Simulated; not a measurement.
# Cu4Te8W4, a composed functional: a self-consistent calculation at fixed positions

Program: an electronic-structure code (development build), plane waves with its own PAW datasets. The cell is a known structure type with other elements put in, at an estimated volume. It was generated, and needn't be a real material.

## Input

Lengths are in Å, energies in eV and positions fractional. Keys for the starting density, mixing and convergence are left out.

```yaml
crystal:
  lattice:
    - [7.966519, 0.0, 0.0]
    - [0.0, 4.704494, 0.0]
    - [-2.709294, 0.0, 10.564596]
  atoms:
    - { symbol: Cu, position: [0.5369, 0.1431, 0.2492] }
    - { symbol: Cu, position: [0.9631, 0.6431, 0.2508] }
    - { symbol: Cu, position: [0.4631, 0.8569, 0.7508] }
    - { symbol: Cu, position: [0.0369, 0.3569, 0.7492] }
    - { symbol: Te, position: [0.936, 0.2836, 0.3573] }
    - { symbol: Te, position: [0.564, 0.7836, 0.1427] }
    - { symbol: Te, position: [0.064, 0.7164, 0.6427] }
    - { symbol: Te, position: [0.436, 0.2164, 0.8573] }
    - { symbol: W, position: [0.295, 0.8936, 0.3872] }
    - { symbol: W, position: [0.205, 0.3936, 0.1128] }
    - { symbol: W, position: [0.705, 0.1064, 0.6128] }
    - { symbol: W, position: [0.795, 0.6064, 0.8872] }
    - { symbol: Te, position: [0.6351, 0.4997, 0.3603] }
    - { symbol: Te, position: [0.8649, 0.9997, 0.1397] }
    - { symbol: Te, position: [0.3649, 0.5003, 0.6397] }
    - { symbol: Te, position: [0.1351, 0.0003, 0.8603] }
kpoints:
  mp_grid: { grid: [3, 4, 2], shift: [0.5, 0.5, 0.5] }
magnetization:
  spin_polarized: false
scf:
  occupations: { method: cold, width: 0.0207 }
  lower_state_search: "off"
hamiltonian:
  pseudopotentials: { kind: paw }
  xc: { exchange: r2scan, correlation: pbe }
basis:
  ecutwfc: 500
```

## Result

- Free energy: -124017.0933 eV per cell, -7751.0683 eV per atom (its zero depends on the PAW datasets)
- Energy extrapolated to zero smearing: -124017.0934 eV per cell
- Valence electrons: 260
- k-points at the start of the run: 6
- Spin: not polarised

Electrons near each atom are the smooth valence density's integral over a sphere (radii in Å: Cu 1.40, Te 1.40, W 1.40). The spheres may overlap, only waves up to 11 Å⁻¹ are summed, and the values aren't ionic charges.

| Atom | Electrons |
|---|---|
| Cu 1 | 19.47 |
| Cu 2 | 19.47 |
| Cu 3 | 19.47 |
| Cu 4 | 19.47 |
| Te 5 | 14.53 |
| Te 6 | 14.53 |
| Te 7 | 14.53 |
| Te 8 | 14.53 |
| W 9 | 11.77 |
| W 10 | 11.77 |
| W 11 | 11.77 |
| W 12 | 11.77 |
| Te 13 | 14.50 |
| Te 14 | 14.50 |
| Te 15 | 14.50 |
| Te 16 | 14.50 |

Long-wave Fourier components of the smooth valence density, as its integral over the cell times exp(-iG·r), in electrons:

| h k l | d, Å | Re | Im |
|---|---|---|---|
| 1 0 -1 | 7.132 | -34.8 | 0.00 |
| 1 0 1 | 5.604 | 35.9 | 0.00 |
| 0 0 2 | 5.282 | -83.5 | 0.00 |
| 0 1 1 | 4.298 | 13.5 | 0.00 |
| 0 1 -1 | 4.298 | 13.5 | 0.00 |
| 1 1 0 | 4.017 | -26.1 | 0.00 |
| 1 -1 0 | 4.017 | -26.1 | 0.00 |
| 1 1 -1 | 3.927 | -40.6 | 0.00 |
| 1 -1 -1 | 3.927 | 40.6 | 0.00 |
| 2 0 0 | 3.858 | 52.2 | 0.00 |
| 1 1 1 | 3.603 | -12.3 | 0.00 |
| 1 -1 1 | 3.603 | 12.3 | 0.00 |
| 2 0 -2 | 3.566 | -58.6 | 0.00 |
| 1 0 -3 | 3.554 | 25.8 | 0.00 |

This state isn't known to be the ground state.
